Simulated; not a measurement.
# Os, PBE: a self-consistent calculation at fixed positions

Program: an electronic-structure code (development build), plane waves with its own PAW datasets. The cell is a known structure type with other elements put in, at an estimated volume. It was generated, and needn't be a real material.

## Input

Lengths are in Å, energies in eV and positions fractional. Keys for the starting density, mixing and convergence are left out.

```yaml
crystal:
  lattice:
    - [-1.723589, 1.723589, 1.723589]
    - [1.723589, -1.723589, 1.723589]
    - [1.723589, 1.723589, -1.723589]
  atoms:
    - { symbol: Os, position: [0.0, 0.0, 0.0] }
kpoints:
  mp_grid: { grid: [7, 7, 7], shift: [0.0, 0.0, 0.0] }
magnetization:
  spin_polarized: false
scf:
  occupations: { method: fermi_dirac, width: 0.0137 }
  lower_state_search: "off"
hamiltonian:
  pseudopotentials: { kind: paw }
  xc: pbe
basis:
  ecutwfc: 420
```

## Result

- Free energy: -11382.3939 eV per cell, -11382.3939 eV per atom (its zero depends on the PAW datasets)
- Energy extrapolated to zero smearing: -11382.3930 eV per cell
- Valence electrons: 16
- k-points at the start of the run: 20
- Spin: not polarised

Electrons near each atom are the smooth valence density's integral over a sphere (radii in Å: Os 1.40). The spheres may overlap, only waves up to 11 Å⁻¹ are summed, and the values aren't ionic charges.

| Atom | Electrons |
|---|---|
| Os 1 | 14.27 |

Long-wave Fourier components of the smooth valence density, as its integral over the cell times exp(-iG·r), in electrons:

| h k l | d, Å | Re | Im |
|---|---|---|---|
| 0 0 1 | 2.438 | 6.96 | 0.00 |
| 0 1 0 | 2.438 | 6.96 | 0.00 |
| 0 1 -1 | 2.438 | 6.96 | 0.00 |
| 1 0 0 | 2.438 | 6.96 | 0.00 |
| 1 0 -1 | 2.438 | 6.96 | 0.00 |
| 1 -1 0 | 2.438 | 6.96 | 0.00 |
| 1 1 -1 | 1.724 | 3.71 | 0.00 |
| 1 -1 1 | 1.724 | 3.71 | 0.00 |
| 1 -1 -1 | 1.724 | 3.71 | 0.00 |
| 0 1 1 | 1.407 | 2.17 | 0.00 |
| 0 1 -2 | 1.407 | 2.17 | 0.00 |
| 0 2 -1 | 1.407 | 2.17 | 0.00 |
| 1 0 1 | 1.407 | 2.17 | 0.00 |
| 1 0 -2 | 1.407 | 2.17 | 0.00 |

This state isn't known to be the ground state.
